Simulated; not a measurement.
# Pt2Ga4, a composed functional: a self-consistent calculation at fixed positions

Program: an electronic-structure code (development build), plane waves with its own PAW datasets. The cell is strained, with displaced atoms. It was generated, and needn't be a real material.

## Input

Lengths are in Å, energies in eV and positions fractional. Keys for the starting density, mixing and convergence are left out.

```yaml
crystal:
  lattice:
    - [-3.085756, -0.049822, 3.0039]
    - [3.039661, 0.031555, 2.957805]
    - [0.081377, 5.923786, -0.018267]
  atoms:
    - { symbol: Pt, position: [0.016174, 0.981711, 0.966844] }
    - { symbol: Pt, position: [0.493412, 0.498123, 0.536407] }
    - { symbol: Ga, position: [0.000382, 0.492406, 0.273623] }
    - { symbol: Ga, position: [0.541152, 0.983648, 0.777279] }
    - { symbol: Ga, position: [0.979527, 0.530229, 0.762659] }
    - { symbol: Ga, position: [0.486599, 0.013459, 0.241484] }
kpoints:
  mp_grid: { grid: [3, 3, 2], shift: [0, 0, 0] }
magnetization:
  spin_polarized: false
scf:
  occupations: { method: fermi_dirac }
hamiltonian:
  pseudopotentials: { kind: paw }
  xc: { exchange: pbesol, correlation: pbesol, exx: { coeff: 0.379 } }
basis:
  ecutwfc: 420
```

## Result

The hybrid ran on the mesh above. Its free energy and density were then corrected to a 4×4×3 mesh, by adding the change that a PBEsol run showed between the two meshes.

- Free energy: -39931.2235 eV per cell, -6655.2039 eV per atom (its zero depends on the PAW datasets)
- Valence electrons: 88
- k-points at the start of the run: 10
- Spin: not polarised

Electrons near each atom are the smooth valence density's integral over a sphere (radii in Å: Pt 1.40, Ga 1.40). The spheres may overlap, only waves up to 11 Å⁻¹ are summed, and the values aren't ionic charges.

| Atom | Electrons |
|---|---|
| Pt 1 | 17.39 |
| Pt 2 | 17.26 |
| Ga 3 | 11.89 |
| Ga 4 | 12.40 |
| Ga 5 | 12.41 |
| Ga 6 | 11.90 |

Long-wave Fourier components of the smooth valence density, as its integral over the cell times exp(-iG·r), in electrons:

| h k l | d, Å | Re | Im |
|---|---|---|---|
| 0 0 1 | 5.922 | 1.86 | 6.83 |
| 1 0 0 | 4.304 | 0.25 | 1.15 |
| 0 1 0 | 4.239 | 0.01 | 3.13 |
| 1 0 -1 | 3.521 | 25.5 | -0.42 |
| 0 1 1 | 3.471 | 22.4 | 1.59 |
| 1 0 1 | 3.444 | 16.8 | -0.06 |
| 0 1 -1 | 3.424 | 30.8 | 2.16 |
| 1 -1 0 | 3.062 | -13.4 | -2.79 |
| 1 1 0 | 2.981 | -14.2 | 2.29 |
| 0 0 2 | 2.961 | -15.3 | 5.75 |
| 1 -1 -1 | 2.750 | -0.44 | -7.40 |
| 1 -1 1 | 2.690 | -2.33 | 2.88 |
| 1 1 -1 | 2.669 | 1.11 | -4.26 |
| 1 1 1 | 2.656 | -3.59 | 4.31 |

This state isn't known to be the ground state.
